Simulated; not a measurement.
# Mn2Sb2, r2SCAN: a self-consistent calculation at fixed positions

Program: an electronic-structure code (development build), plane waves with its own PAW datasets. The cell matches entry 9008900 of the Crystallography Open Database, at 0.979 times its volume per atom.

## Input

Lengths are in Å, energies in eV and positions fractional. Keys for the starting density, mixing and convergence are left out.

```yaml
crystal:
  lattice:
    - [4.09157239, 0.0, 0.0]
    - [-2.04578619, 3.543401, 0.0]
    - [0.0, 0.0, 5.74409094]
  atoms:
    - { symbol: Mn, position: [0.0, 0.0, 0.0] }
    - { symbol: Mn, position: [0.0, 0.0, 0.5] }
    - { symbol: Sb, position: [0.33333, 0.66667, 0.25] }
    - { symbol: Sb, position: [0.66666, 0.33333, 0.75] }
kpoints:
  mp_grid: { grid: [5, 5, 3], shift: [0.0, 0.0, 0.5] }
magnetization:
  spin_polarized: false
scf:
  occupations: { method: fermi_dirac }
  lower_state_search: "off"
hamiltonian:
  pseudopotentials: { kind: paw }
  xc: r2scan
basis:
  ecutwfc: 500
```

## Result

- Free energy: -20803.4665 eV per cell, -5200.8666 eV per atom (its zero depends on the PAW datasets)
- Energy extrapolated to zero smearing: -20803.3156 eV per cell
- Valence electrons: 60
- k-points at the start of the run: 10
- Spin: not polarised

Electrons near each atom are the smooth valence density's integral over a sphere (radii in Å: Mn 1.40, Sb 1.40). The spheres may overlap, only waves up to 11 Å⁻¹ are summed, and the values aren't ionic charges.

| Atom | Electrons |
|---|---|
| Mn 1 | 14.36 |
| Mn 2 | 14.36 |
| Sb 3 | 13.13 |
| Sb 4 | 13.13 |

Long-wave Fourier components of the smooth valence density, as its integral over the cell times exp(-iG·r), in electrons:

| h k l | d, Å | Re | Im |
|---|---|---|---|
| 0 1 0 | 3.543 | 12.8 | 0.00 |
| 1 0 0 | 3.543 | 12.8 | 0.00 |
| 1 -1 0 | 3.543 | 12.8 | 0.00 |
| 0 1 1 | 3.016 | 15.4 | 0.00 |
| 0 1 -1 | 3.016 | -15.4 | 0.00 |
| 1 0 1 | 3.016 | -15.4 | 0.00 |
| 1 0 -1 | 3.016 | 15.4 | 0.00 |
| 1 -1 1 | 3.016 | 15.4 | 0.00 |
| 1 -1 -1 | 3.016 | -15.4 | 0.00 |
| 0 0 2 | 2.872 | 3.10 | 0.00 |
| 0 1 2 | 2.231 | 23.2 | 0.00 |
| 0 1 -2 | 2.231 | 23.2 | 0.00 |
| 1 0 2 | 2.231 | 23.2 | 0.00 |
| 1 0 -2 | 2.231 | 23.2 | 0.00 |

This state isn't known to be the ground state.
